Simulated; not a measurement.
# Co4O8H8, PBE +U: a self-consistent calculation at fixed positions

Program: an electronic-structure code (development build), plane waves with its own PAW datasets. The cell is a known structure type with other elements put in, at an estimated volume. It was generated, and needn't be a real material.

## Input

Lengths are in Å, energies in eV and positions fractional. Keys for the starting density, mixing and convergence are left out.

```yaml
crystal:
  lattice:
    - [5.57708914, 0.0, 0.0]
    - [1.39427179, -5.93389813, 0.0]
    - [0.0, 0.0, -3.59621317]
  atoms:
    - { symbol: Co, position: [0.3414, 0.6344, 0.75], spin: 3.0 }
    - { symbol: Co, position: [0.8414, 0.6344, 0.75], spin: 3.0 }
    - { symbol: Co, position: [0.1586, 0.3656, 0.25], spin: 3.0 }
    - { symbol: Co, position: [0.6586, 0.3656, 0.25], spin: 3.0 }
    - { symbol: O, position: [0.1451, 0.4196, 0.75], spin: 0.0 }
    - { symbol: O, position: [0.6451, 0.4196, 0.75], spin: 0.0 }
    - { symbol: O, position: [0.3549, 0.5804, 0.25], spin: 0.0 }
    - { symbol: O, position: [0.8549, 0.5804, 0.25], spin: 0.0 }
    - { symbol: O, position: [0.041, 0.836, 0.75], spin: 0.0 }
    - { symbol: O, position: [0.541, 0.836, 0.75], spin: 0.0 }
    - { symbol: O, position: [0.459, 0.164, 0.25], spin: 0.0 }
    - { symbol: O, position: [0.959, 0.164, 0.25], spin: 0.0 }
    - { symbol: H, position: [0.0093, 0.9628, 0.6076], spin: 0.0 }
    - { symbol: H, position: [0.5093, 0.9628, 0.6076], spin: 0.0 }
    - { symbol: H, position: [0.4907, 0.0372, 0.1076], spin: 0.0 }
    - { symbol: H, position: [0.9907, 0.0372, 0.1076], spin: 0.0 }
    - { symbol: H, position: [0.4907, 0.0372, 0.3924], spin: 0.0 }
    - { symbol: H, position: [0.9907, 0.0372, 0.3924], spin: 0.0 }
    - { symbol: H, position: [0.0093, 0.9628, 0.8924], spin: 0.0 }
    - { symbol: H, position: [0.5093, 0.9628, 0.8924], spin: 0.0 }
kpoints:
  mp_grid: { grid: [4, 3, 5], shift: [0.5, 0.0, 0.5] }
magnetization:
  spin_polarized: true
scf:
  occupations: { method: fermi_dirac, width: 0.1159 }
hamiltonian:
  pseudopotentials: { kind: paw }
  xc: pbe
  hubbard:
    projectors: all-electron-ortho-atomic
    sites: [{ species: Co, l: d, u: 6.75, j: 0.43 }]
basis:
  ecutwfc: 420
```

## Result

- Free energy: -25133.6776 eV per cell, -1256.6839 eV per atom (its zero depends on the PAW datasets)
- Energy extrapolated to zero smearing: -25133.6330 eV per cell
- Valence electrons: 124
- k-points at the start of the run: 30 (the crystal's symmetry wasn't imposed)
- Spin: collinear
- Total spin moment of the cell: about 0.0 μB

Electrons near each atom are the smooth valence density's integral over a sphere (radii in Å: Co 1.39, O 0.95, H 0.66). The spheres may overlap, only waves up to 11 Å⁻¹ are summed, and the values aren't ionic charges. The spin moments are the program's own, from other spheres that don't overlap.

| Atom | Electrons | Spin moment, μB |
|---|---|---|
| Co 1 | 18.73 | 0.82 |
| Co 2 | 18.73 | 0.82 |
| Co 3 | 18.73 | -0.82 |
| Co 4 | 18.73 | -0.82 |
| O 5 | 5.90 | 0.03 |
| O 6 | 5.90 | 0.03 |
| O 7 | 5.90 | -0.03 |
| O 8 | 5.90 | -0.03 |
| O 9 | 6.26 | 0.01 |
| O 10 | 6.26 | 0.01 |
| O 11 | 6.26 | -0.01 |
| O 12 | 6.26 | -0.01 |
| H 13 | 1.40 | 0.00 |
| H 14 | 1.40 | 0.00 |
| H 15 | 1.40 | 0.00 |
| H 16 | 1.40 | 0.00 |
| H 17 | 1.40 | 0.00 |
| H 18 | 1.40 | 0.00 |
| H 19 | 1.40 | 0.00 |
| H 20 | 1.40 | 0.00 |

Long-wave Fourier components of the smooth valence density, as the integral over the cell of the density times exp(-iG·r), in electrons:

| h k l | d, Å | Re | Im |
|---|---|---|---|
| 0 1 0 | 5.934 | -43.4 | 0.00 |
| 0 1 1 | 3.075 | -45.2 | 0.00 |
| 0 1 -1 | 3.075 | 45.2 | 0.00 |
| 0 2 0 | 2.967 | -0.99 | 0.00 |
| 2 0 0 | 2.715 | -5.56 | 0.00 |
| 2 1 0 | 2.715 | -5.56 | 0.00 |
| 0 2 1 | 2.289 | 16.4 | 0.00 |
| 0 2 -1 | 2.289 | -16.4 | 0.00 |
| 2 -1 0 | 2.279 | 54.4 | 0.00 |
| 2 2 0 | 2.279 | 54.4 | 0.00 |
| 2 0 1 | 2.167 | -17.7 | 0.00 |
| 2 0 -1 | 2.167 | 17.7 | 0.00 |
| 2 1 1 | 2.167 | 17.7 | 0.00 |
| 2 1 -1 | 2.167 | -17.7 | 0.00 |

This state isn't known to be the ground state.
